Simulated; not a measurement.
# Pt4Al4Ca4, PBE: a self-consistent calculation at fixed positions

Program: an electronic-structure code (development build), plane waves with its own PAW datasets. The cell is strained, with displaced atoms. It was generated, and needn't be a real material.

## Input

Lengths are in Å, energies in eV and positions fractional. Keys for the starting density, mixing and convergence are left out.

```yaml
crystal:
  lattice:
    - [7.425557, -0.022212, -0.232095]
    - [-0.013298, 4.375804, -0.017445]
    - [-0.251404, -0.031564, 7.610211]
  atoms:
    - { symbol: Pt, position: [0.800953, 0.255569, 0.376674] }
    - { symbol: Pt, position: [0.714176, 0.724326, 0.884616] }
    - { symbol: Pt, position: [0.29328, 0.220632, 0.113983] }
    - { symbol: Pt, position: [0.213502, 0.768258, 0.611898] }
    - { symbol: Al, position: [0.144956, 0.266773, 0.426443] }
    - { symbol: Al, position: [0.360854, 0.741361, 0.937811] }
    - { symbol: Al, position: [0.645911, 0.235306, 0.056552] }
    - { symbol: Al, position: [0.845729, 0.760888, 0.56629] }
    - { symbol: Ca, position: [0.475671, 0.730882, 0.329003] }
    - { symbol: Ca, position: [0.014106, 0.255995, 0.824571] }
    - { symbol: Ca, position: [0.979292, 0.752709, 0.181635] }
    - { symbol: Ca, position: [0.508395, 0.228286, 0.674408] }
kpoints:
  mp_grid: { grid: [3, 4, 3], shift: [0.5, 0.5, 0.5] }
magnetization:
  spin_polarized: false
scf:
  occupations: { method: fermi_dirac, width: 0.0969 }
  lower_state_search: "off"
hamiltonian:
  pseudopotentials: { kind: paw }
  xc: pbe
basis:
  ecutwfc: 420
```

## Result

- Free energy: -59520.7314 eV per cell, -4960.0610 eV per atom (its zero depends on the PAW datasets)
- Energy extrapolated to zero smearing: -59520.6203 eV per cell
- Valence electrons: 124
- k-points at the start of the run: 18
- Spin: not polarised

Electrons near each atom are the smooth valence density's integral over a sphere (radii in Å: Pt 1.40, Al 1.40, Ca 1.40). The spheres may overlap, only waves up to 11 Å⁻¹ are summed, and the values aren't ionic charges.

| Atom | Electrons |
|---|---|
| Pt 1 | 17.05 |
| Pt 2 | 17.05 |
| Pt 3 | 17.04 |
| Pt 4 | 17.03 |
| Al 5 | 2.19 |
| Al 6 | 2.15 |
| Al 7 | 2.16 |
| Al 8 | 2.12 |
| Ca 9 | 8.52 |
| Ca 10 | 8.50 |
| Ca 11 | 8.54 |
| Ca 12 | 8.52 |

Long-wave Fourier components of the smooth valence density, as its integral over the cell times exp(-iG·r), in electrons:

| h k l | d, Å | Re | Im |
|---|---|---|---|
| 0 0 1 | 7.598 | -0.03 | -0.86 |
| 1 0 0 | 7.414 | 0.68 | -0.59 |
| 1 0 -1 | 5.486 | -1.74 | 2.65 |
| 1 0 1 | 5.144 | -1.30 | 0.42 |
| 0 1 0 | 4.376 | 1.43 | 0.01 |
| 0 1 -1 | 3.806 | 11.8 | -0.54 |
| 0 0 2 | 3.799 | -7.32 | 0.81 |
| 1 -1 0 | 3.779 | -0.21 | -5.13 |
| 0 1 1 | 3.778 | -13.0 | -1.48 |
| 1 1 0 | 3.758 | -0.36 | -6.42 |
| 2 0 0 | 3.707 | -20.0 | 4.90 |
| 1 0 -2 | 3.473 | 42.0 | -3.60 |
| 1 1 -1 | 3.423 | -34.0 | 0.71 |
| 2 0 -1 | 3.419 | -20.6 | -0.32 |

This state isn't known to be the ground state.
